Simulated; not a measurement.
# Na5ReO6, r2SCAN: a self-consistent calculation at fixed positions

Program: an electronic-structure code (development build), plane waves with its own PAW datasets. The cell matches entry 1535235 of the Crystallography Open Database, at 1.046 times its volume per atom.

## Input

Lengths are in Å, energies in eV and positions fractional. Keys for the starting density, mixing and convergence are left out.

```yaml
crystal:
  lattice:
    - [2.886511, 4.43119, 0.0]
    - [2.886511, -4.43119, 0.0]
    - [2.040588, 0.0, -5.313134]
  atoms:
    - { symbol: Na, position: [0.6667, 0.3333, 0.0] }
    - { symbol: Na, position: [0.3333, 0.6667, 0.0] }
    - { symbol: Na, position: [0.8263, 0.1737, 0.5] }
    - { symbol: Na, position: [0.1737, 0.8263, 0.5] }
    - { symbol: Na, position: [0.5, 0.5, 0.5] }
    - { symbol: Re, position: [0.0, 0.0, 0.0] }
    - { symbol: O, position: [0.6552, 0.9306, 0.2129] }
    - { symbol: O, position: [0.0694, 0.3448, 0.7871] }
    - { symbol: O, position: [0.3448, 0.0694, 0.7871] }
    - { symbol: O, position: [0.9306, 0.6552, 0.2129] }
    - { symbol: O, position: [0.7974, 0.7974, 0.7994] }
    - { symbol: O, position: [0.2026, 0.2026, 0.2006] }
kpoints:
  mp_grid: { grid: [4, 4, 4], shift: [0.0, 0.0, 0.0] }
magnetization:
  spin_polarized: false
scf:
  occupations: { method: gaussian, width: 0.2084 }
  lower_state_search: "off"
hamiltonian:
  pseudopotentials: { kind: paw }
  xc: r2scan
basis:
  ecutwfc: 500
```

## Result

- Free energy: -21741.8708 eV per cell, -1811.8226 eV per atom (its zero depends on the PAW datasets)
- Energy extrapolated to zero smearing: -21741.8708 eV per cell
- Valence electrons: 96
- k-points at the start of the run: 24
- Spin: not polarised

Electrons near each atom are the smooth valence density's integral over a sphere (radii in Å: Na 1.40, Re 1.40, O 0.95). The spheres may overlap, only waves up to 11 Å⁻¹ are summed, and the values aren't ionic charges.

| Atom | Electrons |
|---|---|
| Na 1 | 8.70 |
| Na 2 | 8.70 |
| Na 3 | 8.49 |
| Na 4 | 8.49 |
| Na 5 | 8.54 |
| Re 6 | 15.34 |
| O 7 | 5.83 |
| O 8 | 5.83 |
| O 9 | 5.83 |
| O 10 | 5.83 |
| O 11 | 5.78 |
| O 12 | 5.78 |

Long-wave Fourier components of the smooth valence density, as its integral over the cell times exp(-iG·r), in electrons:

| h k l | d, Å | Re | Im |
|---|---|---|---|
| 0 0 1 | 5.313 | 12.6 | 0.00 |
| 0 1 0 | 4.605 | 9.69 | 0.00 |
| 1 0 0 | 4.605 | 9.69 | 0.00 |
| 1 -1 0 | 4.431 | 9.35 | 0.00 |
| 0 1 1 | 4.169 | 8.34 | 0.00 |
| 1 0 1 | 4.169 | 8.34 | 0.00 |
| 1 -1 1 | 3.403 | 5.09 | 0.00 |
| 1 -1 -1 | 3.403 | 5.09 | 0.00 |
| 0 1 -1 | 3.048 | 0.47 | 0.00 |
| 1 0 -1 | 3.048 | 0.47 | 0.00 |
| 1 1 1 | 2.851 | -0.74 | 0.00 |
| 1 1 0 | 2.695 | 17.3 | 0.00 |
| 0 1 2 | 2.684 | -4.53 | 0.00 |
| 1 0 2 | 2.684 | -4.53 | 0.00 |

This state isn't known to be the ground state.
